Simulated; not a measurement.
# F6NaFeRb2, r2SCAN +U: a self-consistent calculation at fixed positions

Program: an electronic-structure code (development build), plane waves with its own PAW datasets. The cell is a slab in vacuum. It was generated, and needn't be a real material.

## Input

Lengths are in Å, energies in eV and positions fractional. Keys for the starting density, mixing and convergence are left out.

```yaml
crystal:
  lattice:
    - [5.901419, 0.0, 0.0]
    - [3.111147, 5.135036, 0.0]
    - [0.0, 0.0, 16.036355]
  atoms:
    - { symbol: F, position: [0.81849, 0.258795, 0.032906] }
    - { symbol: F, position: [0.246921, 0.818685, 0.034271] }
    - { symbol: F, position: [0.429585, 0.047926, 0.21585] }
    - { symbol: F, position: [0.007315, 0.476548, 0.214933] }
    - { symbol: F, position: [0.432799, 0.469005, 0.210216] }
    - { symbol: F, position: [0.817183, 0.826447, 0.036278] }
    - { symbol: Na, position: [0.625342, 0.656706, 0.123859] }
    - { symbol: Fe, position: [0.27394, 0.349633, 0.281825], spin: 4.0 }
    - { symbol: Rb, position: [0.296986, 0.305871, 0.045104] }
    - { symbol: Rb, position: [0.948461, 0.009007, 0.202182] }
kpoints:
  mp_grid: { grid: [4, 4, 1], shift: [0.5, 0.0, 0.0] }
magnetization:
  spin_polarized: true
scf:
  occupations: { method: fermi_dirac }
hamiltonian:
  pseudopotentials: { kind: paw }
  xc: r2scan
  hubbard:
    projectors: all-electron-ortho-atomic
    sites: [{ species: Fe, l: d, u_eff: 6.29 }]
basis:
  ecutwfc: 500
```

## Result

- Free energy: -17390.3785 eV per cell, -1739.0379 eV per atom (its zero depends on the PAW datasets)
- Energy extrapolated to zero smearing: -17390.3242 eV per cell
- Valence electrons: 85
- k-points at the start of the run: 8
- Spin: collinear
- Total spin moment of the cell: about 3.0 μB

Electrons near each atom are the smooth valence density's integral over a sphere (radii in Å: F 0.96, Na 1.40, Fe 1.40, Rb 1.40). The spheres may overlap, only waves up to 11 Å⁻¹ are summed, and the values aren't ionic charges. The spin moments are the program's own, from other spheres that don't overlap.

| Atom | Electrons | Spin moment, μB |
|---|---|---|
| F 1 | 6.55 | -0.37 |
| F 2 | 6.54 | -0.40 |
| F 3 | 6.75 | 0.04 |
| F 4 | 6.82 | 0.07 |
| F 5 | 6.76 | 0.04 |
| F 6 | 6.56 | -0.34 |
| Na 7 | 8.26 | 0.00 |
| Fe 8 | 16.20 | 3.08 |
| Rb 9 | 7.45 | 0.00 |
| Rb 10 | 7.45 | 0.00 |

Eigenvalues of the Hubbard occupation matrices (spin up; spin down):

- Fe 8 3d: 0.99 0.99 0.99 1.00 1.00; 0.04 0.04 0.07 0.11 0.99

Long-wave Fourier components of the smooth valence density, as its integral over the cell times exp(-iG·r), in electrons:

| h k l | d, Å | Re | Im |
|---|---|---|---|
| 0 0 1 | 16.036 | 39.6 | -57.0 |
| 0 0 2 | 8.018 | -13.1 | -29.1 |
| 0 0 3 | 5.346 | 4.75 | 8.44 |
| 1 1 0 | 5.185 | -10.2 | 9.30 |
| 0 1 0 | 5.135 | -9.27 | -9.99 |
| 1 0 0 | 5.047 | -3.11 | -12.5 |
| 1 1 1 | 4.934 | 12.6 | 9.14 |
| 1 1 -1 | 4.934 | -4.93 | -15.1 |
| 0 1 1 | 4.890 | -9.13 | 15.5 |
| 0 1 -1 | 4.890 | 13.0 | -5.54 |
| 1 0 1 | 4.814 | -12.8 | 9.86 |
| 1 0 -1 | 4.814 | 14.1 | 0.59 |
| 1 1 2 | 4.354 | 6.74 | -12.1 |
| 1 1 -2 | 4.354 | 20.6 | -6.29 |

This state isn't known to be the ground state.
